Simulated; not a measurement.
# PtPd2LuB, PBE: a self-consistent calculation at fixed positions

Program: an electronic-structure code (development build), plane waves with its own PAW datasets. The cell is a crystal's, with a point defect. It was generated, and needn't be a real material.

## Input

Lengths are in Å, energies in eV and positions fractional. Keys for the starting density, mixing and convergence are left out.

```yaml
crystal:
  lattice:
    - [3.955006, 0.108239, 0.072316]
    - [0.108239, 3.975735, 0.031514]
    - [0.072316, 0.031514, 3.970443]
  atoms:
    - { symbol: Pt, position: [0.021107, 0.517432, 0.496915] }
    - { symbol: Pd, position: [0.501129, 0.985851, 0.480922] }
    - { symbol: Pd, position: [0.500282, 0.477746, 0.99591] }
    - { symbol: Lu, position: [0.038619, 0.969349, 0.017998] }
    - { symbol: B, position: [0.478745, 0.507882, 0.483155] }
kpoints:
  mp_grid: { grid: [5, 5, 5], shift: [0.0, 0.0, 0.5] }
magnetization:
  spin_polarized: false
scf:
  occupations: { method: fermi_dirac }
  lower_state_search: "off"
hamiltonian:
  pseudopotentials: { kind: paw }
  xc: pbe
basis:
  ecutwfc: 420
```

## Result

- Free energy: -41356.9455 eV per cell, -8271.3891 eV per atom (its zero depends on the PAW datasets)
- Energy extrapolated to zero smearing: -41356.9092 eV per cell
- Valence electrons: 82
- k-points at the start of the run: 63
- Spin: not polarised

Electrons near each atom are the smooth valence density's integral over a sphere (radii in Å: Pt 1.40, Pd 1.40, Lu 1.40, B 1.15). The spheres may overlap, only waves up to 11 Å⁻¹ are summed, and the values aren't ionic charges.

| Atom | Electrons |
|---|---|
| Pt 1 | 17.79 |
| Pd 2 | 18.09 |
| Pd 3 | 18.06 |
| Lu 4 | 23.33 |
| B 5 | 4.38 |

Long-wave Fourier components of the smooth valence density, as its integral over the cell times exp(-iG·r), in electrons:

| h k l | d, Å | Re | Im |
|---|---|---|---|
| 0 1 0 | 3.971 | 4.29 | 4.67 |
| 0 0 1 | 3.968 | 4.47 | -4.02 |
| 1 0 0 | 3.949 | 2.73 | -6.67 |
| 1 1 0 | 2.879 | 7.88 | 2.45 |
| 1 0 1 | 2.851 | 6.54 | -3.32 |
| 0 1 1 | 2.827 | 6.20 | -3.68 |
| 0 1 -1 | 2.787 | 5.05 | 2.53 |
| 1 0 -1 | 2.750 | 7.43 | -1.62 |
| 1 -1 0 | 2.727 | 5.92 | -6.85 |
| 1 1 1 | 2.372 | 39.8 | -1.05 |
| 1 1 -1 | 2.291 | 38.7 | -0.50 |
| 1 -1 1 | 2.263 | 36.4 | -8.44 |
| 1 -1 -1 | 2.232 | 36.9 | -8.11 |
| 0 2 0 | 1.986 | 32.3 | 6.54 |

This state isn't known to be the ground state.
